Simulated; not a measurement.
# O3H2, revPBE: a self-consistent calculation at fixed positions

Program: an electronic-structure code (development build), plane waves with its own PAW datasets. The system is an isolated atom, molecule or cluster in a periodic box.

## Input

Lengths are in Å, energies in eV and positions fractional. Keys for the starting density, mixing and convergence are left out.

```yaml
crystal:
  lattice:
    - [11.883171, 0.0, 0.0]
    - [0.0, 12.12174, 0.0]
    - [0.0, 0.0, 10.605426]
  atoms:
    - { symbol: O, position: [0.427596403, 0.507827819, 0.509219389] }
    - { symbol: O, position: [0.495402502, 0.580819152, 0.483669459] }
    - { symbol: H, position: [0.572403597, 0.559516391, 0.479113324] }
    - { symbol: O, position: [0.473408922, 0.419180848, 0.520886676] }
    - { symbol: H, position: [0.555527445, 0.421874228, 0.51006612] }
kpoints:
  mp_grid: { grid: [1, 1, 1], shift: [0.0, 0.0, 0.0] }
magnetization:
  spin_polarized: false
scf:
  occupations: { method: cold, width: 0.0119 }
  lower_state_search: "off"
hamiltonian:
  pseudopotentials: { kind: paw }
  xc: revpbe
basis:
  ecutwfc: 420
```

## Result

- Free energy: -1728.7341 eV per cell, -345.7468 eV per atom (its zero depends on the PAW datasets)
- Energy extrapolated to zero smearing: -1728.7341 eV per cell
- Valence electrons: 20
- k-points at the start of the run: 1
- Spin: not polarised

Electrons near each atom are the smooth valence density's integral over a sphere (radii in Å: O 0.95, H 0.66). The spheres may overlap, only waves up to 11 Å⁻¹ are summed, and the values aren't ionic charges.

| Atom | Electrons |
|---|---|
| O 1 | 6.65 |
| O 2 | 6.32 |
| H 3 | 1.10 |
| O 4 | 6.34 |
| H 5 | 1.02 |

Long-wave Fourier components of the smooth valence density, as its integral over the cell times exp(-iG·r), in electrons:

| h k l | d, Å | Re | Im |
|---|---|---|---|
| 0 1 0 | 12.122 | -17.8 | 0.22 |
| 1 0 0 | 11.883 | -18.7 | -3.24 |
| 0 0 1 | 10.605 | -19.2 | 0.47 |
| 1 1 0 | 8.486 | 16.4 | 2.84 |
| 1 -1 0 | 8.486 | 16.9 | 3.27 |
| 0 1 1 | 7.982 | 17.9 | -0.66 |
| 0 1 -1 | 7.982 | 16.4 | 0.21 |
| 1 0 1 | 7.912 | 18.3 | 2.72 |
| 1 0 -1 | 7.912 | 17.8 | 3.55 |
| 1 1 1 | 6.626 | -16.7 | -2.40 |
| 1 1 -1 | 6.626 | -14.8 | -3.08 |
| 1 -1 1 | 6.626 | -15.9 | -2.75 |
| 1 -1 -1 | 6.626 | -16.7 | -3.61 |
| 0 2 0 | 6.061 | 12.2 | -0.45 |

This state isn't known to be the ground state.
